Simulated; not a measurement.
# Mn2V2F10, a composed functional +U: a self-consistent calculation at fixed positions

Program: an electronic-structure code (development build), plane waves with its own PAW datasets. The cell is a known structure type with other elements put in, at an estimated volume. It was generated, and needn't be a real material.

## Input

Lengths are in Å, energies in eV and positions fractional. Keys for the starting density, mixing and convergence are left out.

```yaml
crystal:
  lattice:
    - [3.599582, 0.0, 0.0]
    - [1.799791, -4.948836, 0.0]
    - [0.0, 0.0, -9.579267]
  atoms:
    - { symbol: Mn, position: [0.5, 0.0, 0.0] }
    - { symbol: Mn, position: [0.5, 0.0, 0.5] }
    - { symbol: V, position: [0.2059, 0.5882, 0.75] }
    - { symbol: V, position: [0.7941, 0.4118, 0.25] }
    - { symbol: F, position: [0.3296, 0.3408, 0.8824] }
    - { symbol: F, position: [0.6704, 0.6592, 0.3824] }
    - { symbol: F, position: [0.6704, 0.6592, 0.1176] }
    - { symbol: F, position: [0.3296, 0.3408, 0.6176] }
    - { symbol: F, position: [0.0731, 0.8538, 0.8844] }
    - { symbol: F, position: [0.9269, 0.1462, 0.3844] }
    - { symbol: F, position: [0.9269, 0.1462, 0.1156] }
    - { symbol: F, position: [0.0731, 0.8538, 0.6156] }
    - { symbol: F, position: [0.6923, 0.6154, 0.75] }
    - { symbol: F, position: [0.3077, 0.3846, 0.25] }
kpoints:
  mp_grid: { grid: [5, 4, 2], shift: [0.5, 0.0, 0.0] }
magnetization:
  spin_polarized: false
scf:
  occupations: { method: fermi_dirac }
  lower_state_search: "off"
hamiltonian:
  pseudopotentials: { kind: paw }
  xc: { exchange: r2scan, correlation: pbe }
  hubbard:
    projectors: all-electron-ortho-atomic
    sites:
      - { species: Mn, l: d, u_eff: 6.46 }
      - { species: V, l: d, u_eff: 6.0 }
basis:
  ecutwfc: 500
```

## Result

- Free energy: -21727.0757 eV per cell, -1551.9340 eV per atom (its zero depends on the PAW datasets)
- Energy extrapolated to zero smearing: -21726.9139 eV per cell
- Valence electrons: 126
- k-points at the start of the run: 22
- Spin: not polarised

Electrons near each atom are the smooth valence density's integral over a sphere (radii in Å: Mn 1.40, V 1.40, F 0.96). The spheres may overlap, only waves up to 11 Å⁻¹ are summed, and the values aren't ionic charges.

| Atom | Electrons |
|---|---|
| Mn 1 | 14.11 |
| Mn 2 | 14.11 |
| V 3 | 14.50 |
| V 4 | 14.50 |
| F 5 | 6.85 |
| F 6 | 6.85 |
| F 7 | 6.85 |
| F 8 | 6.85 |
| F 9 | 6.83 |
| F 10 | 6.83 |
| F 11 | 6.83 |
| F 12 | 6.83 |
| F 13 | 6.91 |
| F 14 | 6.91 |

Eigenvalues of the Hubbard occupation matrices (for one spin):

- Mn 1 3d: 0.04 0.05 0.71 0.99 1.00
- Mn 2 3d: 0.04 0.05 0.71 0.99 1.00
- V 3 3d: 0.10 0.11 0.19 0.23 0.84
- V 4 3d: 0.10 0.11 0.19 0.23 0.84

Long-wave Fourier components of the smooth valence density, as its integral over the cell times exp(-iG·r), in electrons:

| h k l | d, Å | Re | Im |
|---|---|---|---|
| 0 1 0 | 4.949 | -0.38 | 0.00 |
| 0 0 2 | 4.790 | -2.68 | 0.00 |
| 0 1 1 | 4.397 | -17.7 | 0.00 |
| 0 1 -1 | 4.397 | 17.7 | 0.00 |
| 0 1 2 | 3.442 | 46.4 | 0.00 |
| 0 1 -2 | 3.442 | 46.4 | 0.00 |
| 1 0 0 | 3.383 | -11.8 | 0.00 |
| 1 1 0 | 3.383 | -11.8 | 0.00 |
| 1 0 1 | 3.190 | 25.7 | 0.00 |
| 1 0 -1 | 3.190 | -25.7 | 0.00 |
| 1 1 1 | 3.190 | -25.7 | 0.00 |
| 1 1 -1 | 3.190 | 25.7 | 0.00 |
| 1 0 2 | 2.763 | -19.0 | 0.00 |
| 1 0 -2 | 2.763 | -19.0 | 0.00 |

A later search on this cell and these settings reached a state 36 meV per atom lower, so the state above isn't the ground state.
